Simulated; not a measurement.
# Mo2Al2B2, PBE: a self-consistent calculation at fixed positions

Program: an electronic-structure code (development build), plane waves with its own PAW datasets. The cell is strained, with displaced atoms. It was generated, and needn't be a real material.

## Input

Lengths are in Å, energies in eV and positions fractional. Keys for the starting density, mixing and convergence are left out.

```yaml
crystal:
  lattice:
    - [3.291648, 0.035439, -0.002692]
    - [1.568702, -7.133935, -0.017066]
    - [0.002604, -0.006987, -3.171664]
  atoms:
    - { symbol: Mo, position: [0.393408, 0.187493, 0.761535] }
    - { symbol: Mo, position: [0.58896, 0.830294, 0.259118] }
    - { symbol: Al, position: [0.197659, 0.596052, 0.750373] }
    - { symbol: Al, position: [0.819864, 0.395032, 0.266679] }
    - { symbol: B, position: [0.94427, 0.053036, 0.218704] }
    - { symbol: B, position: [0.025675, 0.941728, 0.711675] }
kpoints:
  mp_grid: { grid: [6, 3, 6], shift: [0.5, 0.5, 0.0] }
magnetization:
  spin_polarized: false
scf:
  occupations: { method: fermi_dirac }
  lower_state_search: "off"
hamiltonian:
  pseudopotentials: { kind: paw }
  xc: pbe
basis:
  ecutwfc: 420
```

## Result

- Free energy: -11301.1185 eV per cell, -1883.5197 eV per atom (its zero depends on the PAW datasets)
- Energy extrapolated to zero smearing: -11301.0972 eV per cell
- Valence electrons: 40
- k-points at the start of the run: 54
- Spin: not polarised

Electrons near each atom are the smooth valence density's integral over a sphere (radii in Å: Mo 1.40, Al 1.40, B 1.15). The spheres may overlap, only waves up to 11 Å⁻¹ are summed, and the values aren't ionic charges.

| Atom | Electrons |
|---|---|
| Mo 1 | 12.81 |
| Mo 2 | 12.85 |
| Al 3 | 2.30 |
| Al 4 | 2.41 |
| B 5 | 3.24 |
| B 6 | 3.20 |

Long-wave Fourier components of the smooth valence density, as the integral over the cell of the density times exp(-iG·r), in electrons:

| h k l | d, Å | Re | Im |
|---|---|---|---|
| 0 1 0 | 7.150 | 12.0 | -0.64 |
| 0 2 0 | 3.575 | -8.04 | 1.42 |
| 1 0 0 | 3.223 | -10.1 | -0.48 |
| 1 1 0 | 3.192 | -11.1 | 0.34 |
| 0 0 1 | 3.172 | -0.02 | -0.02 |
| 0 1 1 | 2.904 | 12.0 | -1.88 |
| 0 1 -1 | 2.894 | -12.0 | -0.26 |
| 1 -1 0 | 2.736 | 3.74 | 0.48 |
| 1 2 0 | 2.681 | 2.45 | 0.24 |
| 0 3 0 | 2.384 | -10.0 | 1.93 |
| 0 2 1 | 2.378 | 7.76 | -1.90 |
| 0 2 -1 | 2.367 | -7.98 | 0.19 |
| 1 0 1 | 2.261 | 6.41 | 0.05 |
| 1 0 -1 | 2.260 | -6.59 | -0.68 |

This state isn't known to be the ground state.
